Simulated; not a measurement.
# GaClO, a composed functional: a self-consistent calculation at fixed positions

Program: an electronic-structure code (development build), plane waves with its own PAW datasets. The system is an isolated atom, molecule or cluster in a periodic box.

## Input

Lengths are in Å, energies in eV and positions fractional. Keys for the starting density, mixing and convergence are left out.

```yaml
crystal:
  lattice:
    - [15.635054, 0.0, 0.0]
    - [0.0, 15.635054, 0.0]
    - [0.0, 0.0, 15.635054]
  atoms:
    - { symbol: Ga, position: [0.5, 0.5, 0.5] }
    - { symbol: Cl, position: [0.5, 0.5, 0.638128732] }
    - { symbol: O, position: [0.5, 0.5, 0.386151083] }
kpoints:
  mp_grid: { grid: [1, 1, 1], shift: [0, 0, 0] }
magnetization:
  spin_polarized: false
scf:
  occupations: { method: fermi_dirac }
hamiltonian:
  pseudopotentials: { kind: paw }
  xc:
    exchange: pbe
    correlation: pbe
    exx: { coeff: 0.378, omega: 0.335 }
basis:
  ecutwfc: 420
```

## Result

- Free energy: -5429.2103 eV per cell, -1809.7368 eV per atom (its zero depends on the PAW datasets)
- Valence electrons: 26
- k-points at the start of the run: 1
- Spin: not polarised

Electrons near each atom are the smooth valence density's integral over a sphere (radii in Å: Ga 1.40, Cl 1.28, O 0.95). The spheres may overlap, only waves up to 11 Å⁻¹ are summed, and the values aren't ionic charges.

| Atom | Electrons |
|---|---|
| Ga 1 | 12.20 |
| Cl 2 | 6.20 |
| O 3 | 5.48 |

Long-wave Fourier components of the smooth valence density, as its integral over the cell times exp(-iG·r), in electrons:

| h k l | d, Å | Re | Im |
|---|---|---|---|
| 0 0 1 | 15.635 | -21.5 | 1.05 |
| 0 1 0 | 15.635 | -25.5 | 0.00 |
| 1 0 0 | 15.635 | -25.5 | 0.00 |
| 0 1 1 | 11.056 | 21.1 | -0.97 |
| 0 1 -1 | 11.056 | 21.1 | 0.97 |
| 1 0 1 | 11.056 | 21.1 | -0.97 |
| 1 0 -1 | 11.056 | 21.1 | 0.97 |
| 1 1 0 | 11.056 | 25.1 | 0.00 |
| 1 -1 0 | 11.056 | 25.1 | 0.00 |
| 1 1 1 | 9.027 | -20.8 | 0.90 |
| 1 1 -1 | 9.027 | -20.8 | -0.90 |
| 1 -1 1 | 9.027 | -20.8 | 0.90 |
| 1 -1 -1 | 9.027 | -20.8 | -0.90 |
| 0 0 2 | 7.817 | 11.4 | -0.20 |

This state isn't known to be the ground state.
